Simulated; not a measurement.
# PuS, r2SCAN with spin-orbit coupling: a self-consistent calculation at fixed positions

Program: an electronic-structure code (development build), plane waves with its own PAW datasets. The cell is a known structure type with other elements put in, at an estimated volume. It was generated, and needn't be a real material.

## Input

Lengths are in Å, energies in eV and positions fractional. Keys for the starting density, mixing and convergence are left out.

```yaml
crystal:
  lattice:
    - [0.0, 2.948081, 2.948081]
    - [2.948081, 0.0, 2.948081]
    - [2.948081, 2.948081, 0.0]
  atoms:
    - { symbol: Pu, position: [0.0, 0.0, 0.0], spin: 5, spin_axis: [0.0, 0.70711, 0.70711] }
    - { symbol: S, position: [0.5, 0.5, 0.5] }
kpoints:
  mp_grid: { grid: [5, 5, 5], shift: [0.0, 0.0, 0.0] }
magnetization:
  noncollinear: true
  spin_orbit: true
scf:
  occupations: { method: fermi_dirac, width: 0.075 }
hamiltonian:
  pseudopotentials: { kind: paw_fr }
  xc: r2scan
basis:
  ecutwfc: 500
```

## Result

- Free energy: -15960.5039 eV per cell, -7980.2520 eV per atom (its zero depends on the PAW datasets)
- Energy extrapolated to zero smearing: -15960.4860 eV per cell
- Valence electrons: 22
- k-points at the start of the run: 27
- Spin: spinor wavefunctions
- Total spin moment of the cell: about (0.0, 4.0, 4.0) μB

Electrons near each atom are the smooth valence density's integral over a sphere (radii in Å: Pu 1.40, S 1.32). The spheres may overlap, only waves up to 11 Å⁻¹ are summed, and the values aren't ionic charges. The spin moments are the program's own, under a smooth weight round each atom that overlaps its neighbours', so an atom can show some of a neighbour's spin and they needn't add up to the total.

| Atom | Electrons | Spin moment (x, y, z), μB |
|---|---|---|
| Pu 1 | 13.22 | 0.00, 3.17, 3.17 |
| S 2 | 5.42 | 0.00, 0.00, 0.00 |

Long-wave Fourier components of the smooth valence density, as the integral over the cell of the density times exp(-iG·r), in electrons:

| h k l | d, Å | Re | Im |
|---|---|---|---|
| 0 0 1 | 3.404 | 5.46 | 0.00 |
| 0 1 0 | 3.404 | 5.46 | 0.00 |
| 1 0 0 | 3.404 | 5.44 | 0.00 |
| 1 1 1 | 3.404 | 5.44 | 0.00 |
| 0 1 1 | 2.948 | 9.95 | 0.00 |
| 1 0 1 | 2.948 | 9.95 | 0.00 |
| 1 1 0 | 2.948 | 9.95 | 0.00 |
| 0 1 -1 | 2.085 | 4.97 | 0.00 |
| 1 0 -1 | 2.085 | 4.94 | 0.00 |
| 1 1 2 | 2.085 | 4.94 | 0.00 |
| 1 -1 0 | 2.085 | 4.94 | 0.00 |
| 1 2 1 | 2.085 | 4.94 | 0.00 |
| 2 1 1 | 2.085 | 4.90 | 0.00 |
| 0 1 2 | 1.778 | 2.27 | 0.00 |

This state isn't known to be the ground state. An open f shell has many self-consistent states, and a run often ends in a higher one.
